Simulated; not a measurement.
# SLu, a composed functional: a self-consistent calculation at fixed positions

Program: an electronic-structure code (development build), plane waves with its own PAW datasets. The cell is a crystal's, with a point defect. It was generated, and needn't be a real material.

## Input

Lengths are in Å, energies in eV and positions fractional. Keys for the starting density, mixing and convergence are left out.

```yaml
crystal:
  lattice:
    - [-0.000225, 2.740099, 2.740587]
    - [2.740093, -0.000203, 2.740565]
    - [2.740357, 2.740341, -0.000467]
  atoms:
    - { symbol: S, position: [0.53785, 0.542765, 0.498585] }
    - { symbol: Lu, position: [0.991093, 0.987376, 0.023264] }
kpoints:
  mp_grid: { grid: [6, 6, 6], shift: [0.0, 0.0, 0.0] }
magnetization:
  spin_polarized: false
scf:
  occupations: { method: cold, width: 0.013 }
  lower_state_search: "off"
hamiltonian:
  pseudopotentials: { kind: paw }
  xc: { exchange: { rpw86: 0.77, slater: 0.23 }, correlation: vwn5 }
basis:
  ecutwfc: 420
```

## Result

- Free energy: -15717.9454 eV per cell, -7858.9727 eV per atom (its zero depends on the PAW datasets)
- Energy extrapolated to zero smearing: -15717.9454 eV per cell
- Valence electrons: 31
- k-points at the start of the run: 112
- Spin: not polarised

Electrons near each atom are the smooth valence density's integral over a sphere (radii in Å: S 1.32, Lu 1.40). The spheres may overlap, only waves up to 11 Å⁻¹ are summed, and the values aren't ionic charges.

| Atom | Electrons |
|---|---|
| S 1 | 5.62 |
| Lu 2 | 23.03 |

Long-wave Fourier components of the smooth valence density, as the integral over the cell of the density times exp(-iG·r), in electrons:

| h k l | d, Å | Re | Im |
|---|---|---|---|
| 0 0 1 | 3.165 | 14.6 | -2.62 |
| 1 0 0 | 3.164 | 14.8 | 1.72 |
| 0 1 0 | 3.164 | 14.8 | 2.23 |
| 1 1 1 | 3.164 | 15.1 | 1.26 |
| 1 1 0 | 2.741 | 18.1 | 1.10 |
| 0 1 1 | 2.740 | 18.4 | -1.67 |
| 1 0 1 | 2.740 | 18.4 | -1.98 |
| 1 0 -1 | 1.938 | 12.6 | 2.24 |
| 0 1 -1 | 1.938 | 12.5 | 2.49 |
| 1 1 2 | 1.938 | 12.6 | -2.25 |
| 2 1 1 | 1.938 | 12.6 | 0.04 |
| 1 2 1 | 1.938 | 12.6 | 0.30 |
| 1 -1 0 | 1.938 | 12.9 | -0.26 |
| 1 1 -1 | 1.653 | 9.44 | 2.79 |

This state isn't known to be the ground state.
